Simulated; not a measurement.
# Te2Rh2Cs2, PBE with spin-orbit coupling: a self-consistent calculation at fixed positions

Program: an electronic-structure code (development build), plane waves with its own PAW datasets. The cell is a known structure type with other elements put in, at an estimated volume. It was generated, and needn't be a real material.

## Input

Lengths are in Å, energies in eV and positions fractional. Keys for the starting density, mixing and convergence are left out.

```yaml
crystal:
  lattice:
    - [4.721618, 0.0, 0.0]
    - [-2.360809, 4.089043, 0.0]
    - [0.0, 0.0, 8.770196]
  atoms:
    - { symbol: Te, position: [0.3333, 0.6667, 0.75] }
    - { symbol: Te, position: [0.6666, 0.3333, 0.25] }
    - { symbol: Rh, position: [0.3333, 0.6667, 0.25], spin: 1, spin_axis: [0.0, 0.0, 1.0] }
    - { symbol: Rh, position: [0.6666, 0.3333, 0.75], spin: -1, spin_axis: [0.0, 0.0, 1.0] }
    - { symbol: Cs, position: [0.0, 0.0, 0.0] }
    - { symbol: Cs, position: [0.0, 0.0, 0.5] }
kpoints:
  mp_grid: { grid: [5, 5, 2], shift: [0.0, 0.0, 0.0] }
magnetization:
  noncollinear: true
  spin_orbit: true
scf:
  occupations: { method: gaussian, width: 0.0187 }
hamiltonian:
  pseudopotentials: { kind: paw_fr }
  xc: pbe
basis:
  ecutwfc: 420
```

## Result

- Free energy: -38124.3708 eV per cell, -6354.0618 eV per atom (its zero depends on the PAW datasets)
- Energy extrapolated to zero smearing: -38124.3703 eV per cell
- Valence electrons: 84
- k-points at the start of the run: 30
- Spin: spinor wavefunctions
- Total spin moment of the cell: about (0.0, 0.0, 0.0) μB

Electrons near each atom are the smooth valence density's integral over a sphere (radii in Å: Te 1.40, Rh 1.40, Cs 1.40). The spheres may overlap, only waves up to 11 Å⁻¹ are summed, and the values aren't ionic charges. The spin moments are the program's own, under a smooth weight round each atom that overlaps its neighbours', so an atom can show some of a neighbour's spin and they needn't add up to the total.

| Atom | Electrons | Spin moment (x, y, z), μB |
|---|---|---|
| Te 1 | 14.18 | 0.00, 0.00, -0.08 |
| Te 2 | 14.18 | 0.00, 0.00, 0.08 |
| Rh 3 | 16.07 | 0.00, 0.00, 0.36 |
| Rh 4 | 16.07 | 0.00, 0.00, -0.36 |
| Cs 5 | 6.76 | 0.00, 0.00, 0.00 |
| Cs 6 | 6.76 | 0.00, 0.00, 0.00 |

Long-wave Fourier components of the smooth valence density, as its integral over the cell times exp(-iG·r), in electrons:

| h k l | d, Å | Re | Im |
|---|---|---|---|
| 0 0 2 | 4.385 | -40.9 | 0.00 |
| 0 1 0 | 4.089 | -15.2 | 0.00 |
| 1 0 0 | 4.089 | -15.2 | -0.01 |
| 1 -1 0 | 4.089 | -15.2 | -0.01 |
| 0 1 1 | 3.706 | 2.49 | 0.00 |
| 0 1 -1 | 3.706 | -2.49 | 0.00 |
| 1 0 1 | 3.706 | -2.49 | 0.00 |
| 1 0 -1 | 3.706 | 2.49 | 0.00 |
| 1 -1 1 | 3.706 | 2.49 | 0.00 |
| 1 -1 -1 | 3.706 | -2.49 | 0.00 |
| 0 1 2 | 2.991 | 26.0 | 0.00 |
| 0 1 -2 | 2.991 | 26.0 | 0.00 |
| 1 0 2 | 2.991 | 26.0 | 0.01 |
| 1 0 -2 | 2.991 | 26.0 | 0.01 |

This state isn't known to be the ground state.
